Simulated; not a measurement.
# P2Na6, a composed functional: a self-consistent calculation at fixed positions

Program: an electronic-structure code (development build), plane waves with its own PAW datasets. The cell is a known structure type with other elements put in, at an estimated volume, with no exact symmetry. It was generated, and needn't be a real material.

## Input

Lengths are in Å, energies in eV and positions fractional. Keys for the starting density, mixing and convergence are left out.

```yaml
crystal:
  lattice:
    - [4.94058279, -0.01150474, 0.01962417]
    - [-2.48025412, 4.20425633, -0.00172239]
    - [0.03464406, 0.01649155, 8.87949961]
  atoms:
    - { symbol: P, position: [0.259869, 0.690747, 0.234538] }
    - { symbol: P, position: [0.67876, 0.376264, 0.762447] }
    - { symbol: Na, position: [0.922498, 0.044925, 0.238849] }
    - { symbol: Na, position: [0.063616, 0.052384, 0.747963] }
    - { symbol: Na, position: [0.326115, 0.643486, 0.565417] }
    - { symbol: Na, position: [0.645979, 0.360052, 0.133197] }
    - { symbol: Na, position: [0.260115, 0.60933, 0.959164] }
    - { symbol: Na, position: [0.676539, 0.328378, 0.416608] }
kpoints:
  mp_grid: { grid: [4, 4, 2], shift: [0.5, 0.5, 0.0] }
magnetization:
  spin_polarized: false
scf:
  occupations: { method: fermi_dirac }
  lower_state_search: "off"
hamiltonian:
  pseudopotentials: { kind: paw }
  xc: { exchange: { pbe: 0.58, b88: 0.42 }, correlation: pbesol }
basis:
  ecutwfc: 420
```

## Result

- Free energy: -10455.2112 eV per cell, -1306.9014 eV per atom (its zero depends on the PAW datasets)
- Energy extrapolated to zero smearing: -10455.2071 eV per cell
- Valence electrons: 64
- k-points at the start of the run: 16
- Spin: not polarised

Electrons near each atom are the smooth valence density's integral over a sphere (radii in Å: P 1.39, Na 1.40). The spheres may overlap, only waves up to 11 Å⁻¹ are summed, and the values aren't ionic charges.

| Atom | Electrons |
|---|---|
| P 1 | 4.45 |
| P 2 | 4.27 |
| Na 3 | 8.40 |
| Na 4 | 8.38 |
| Na 5 | 8.27 |
| Na 6 | 8.36 |
| Na 7 | 8.38 |
| Na 8 | 8.31 |

Long-wave Fourier components of the smooth valence density, as its integral over the cell times exp(-iG·r), in electrons:

| h k l | d, Å | Re | Im |
|---|---|---|---|
| 0 0 1 | 8.879 | 0.08 | -4.89 |
| 0 0 2 | 4.440 | -7.22 | -4.20 |
| 1 -1 0 | 4.267 | -4.73 | 2.45 |
| 1 0 0 | 4.249 | 0.05 | -1.26 |
| 0 1 0 | 4.198 | -7.97 | -5.37 |
| 1 -1 1 | 3.853 | -1.74 | 5.11 |
| 1 0 1 | 3.846 | 15.3 | -0.02 |
| 1 -1 -1 | 3.839 | 4.00 | -4.50 |
| 1 0 -1 | 3.820 | -9.96 | -5.33 |
| 0 1 1 | 3.801 | -7.07 | 1.92 |
| 0 1 -1 | 3.790 | 4.53 | 0.11 |
| 1 -1 2 | 3.084 | -15.2 | 1.25 |
| 1 0 2 | 3.083 | -16.0 | -5.28 |
| 1 -1 -2 | 3.069 | -17.4 | 5.98 |

This state isn't known to be the ground state.
